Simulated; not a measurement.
# HgAs2O6, PBE: a self-consistent calculation at fixed positions

Program: an electronic-structure code (development build), plane waves with its own PAW datasets. The cell matches entry 8101392 of the Crystallography Open Database, at 0.976 times its volume per atom.

## Input

Lengths are in Å, energies in eV and positions fractional. Keys for the starting density, mixing and convergence are left out.

```yaml
crystal:
  lattice:
    - [4.811351, 0.0, 0.0]
    - [-2.405675, 4.166755, 0.0]
    - [0.0, 0.0, 4.945368]
  atoms:
    - { symbol: Hg, position: [0.0, 0.0, 0.0] }
    - { symbol: As, position: [0.3333, 0.6667, 0.5] }
    - { symbol: As, position: [0.6667, 0.3333, 0.5] }
    - { symbol: O, position: [0.38, 0.0, 0.2955] }
    - { symbol: O, position: [0.0, 0.38, 0.2955] }
    - { symbol: O, position: [0.62, 0.62, 0.2955] }
    - { symbol: O, position: [0.0, 0.62, 0.7045] }
    - { symbol: O, position: [0.62, 0.0, 0.7045] }
    - { symbol: O, position: [0.38, 0.38, 0.7045] }
kpoints:
  mp_grid: { grid: [4, 4, 4], shift: [0.0, 0.0, 0.0] }
magnetization:
  spin_polarized: false
scf:
  occupations: { method: fermi_dirac }
  lower_state_search: "off"
hamiltonian:
  pseudopotentials: { kind: paw }
  xc: pbe
basis:
  ecutwfc: 420
```

## Result

- Free energy: -26923.9147 eV per cell, -2991.5461 eV per atom (its zero depends on the PAW datasets)
- Energy extrapolated to zero smearing: -26923.9146 eV per cell
- Valence electrons: 86
- k-points at the start of the run: 24
- Spin: not polarised

Electrons near each atom are the smooth valence density's integral over a sphere (radii in Å: Hg 1.40, As 1.40, O 0.95). The spheres may overlap, only waves up to 11 Å⁻¹ are summed, and the values aren't ionic charges.

| Atom | Electrons |
|---|---|
| Hg 1 | 18.43 |
| As 2 | 16.58 |
| As 3 | 16.58 |
| O 4 | 5.83 |
| O 5 | 5.83 |
| O 6 | 5.83 |
| O 7 | 5.83 |
| O 8 | 5.83 |
| O 9 | 5.83 |

Long-wave Fourier components of the smooth valence density, as its integral over the cell times exp(-iG·r), in electrons:

| h k l | d, Å | Re | Im |
|---|---|---|---|
| 0 0 1 | 4.945 | -17.4 | 0.00 |
| 0 1 0 | 4.167 | -0.99 | 0.00 |
| 1 0 0 | 4.167 | -0.99 | 0.00 |
| 1 -1 0 | 4.167 | -1.00 | 0.00 |
| 1 0 1 | 3.187 | 24.4 | 0.00 |
| 1 0 -1 | 3.187 | 24.4 | 0.00 |
| 0 1 1 | 3.187 | 24.4 | 0.00 |
| 0 1 -1 | 3.187 | 24.4 | 0.00 |
| 1 -1 1 | 3.187 | 24.4 | 0.00 |
| 1 -1 -1 | 3.187 | 24.4 | 0.00 |
| 0 0 2 | 2.473 | 8.34 | 0.00 |
| 1 1 0 | 2.406 | 16.4 | 0.00 |
| 2 -1 0 | 2.406 | 16.4 | 0.00 |
| 1 -2 0 | 2.406 | 16.4 | 0.00 |

This state isn't known to be the ground state.
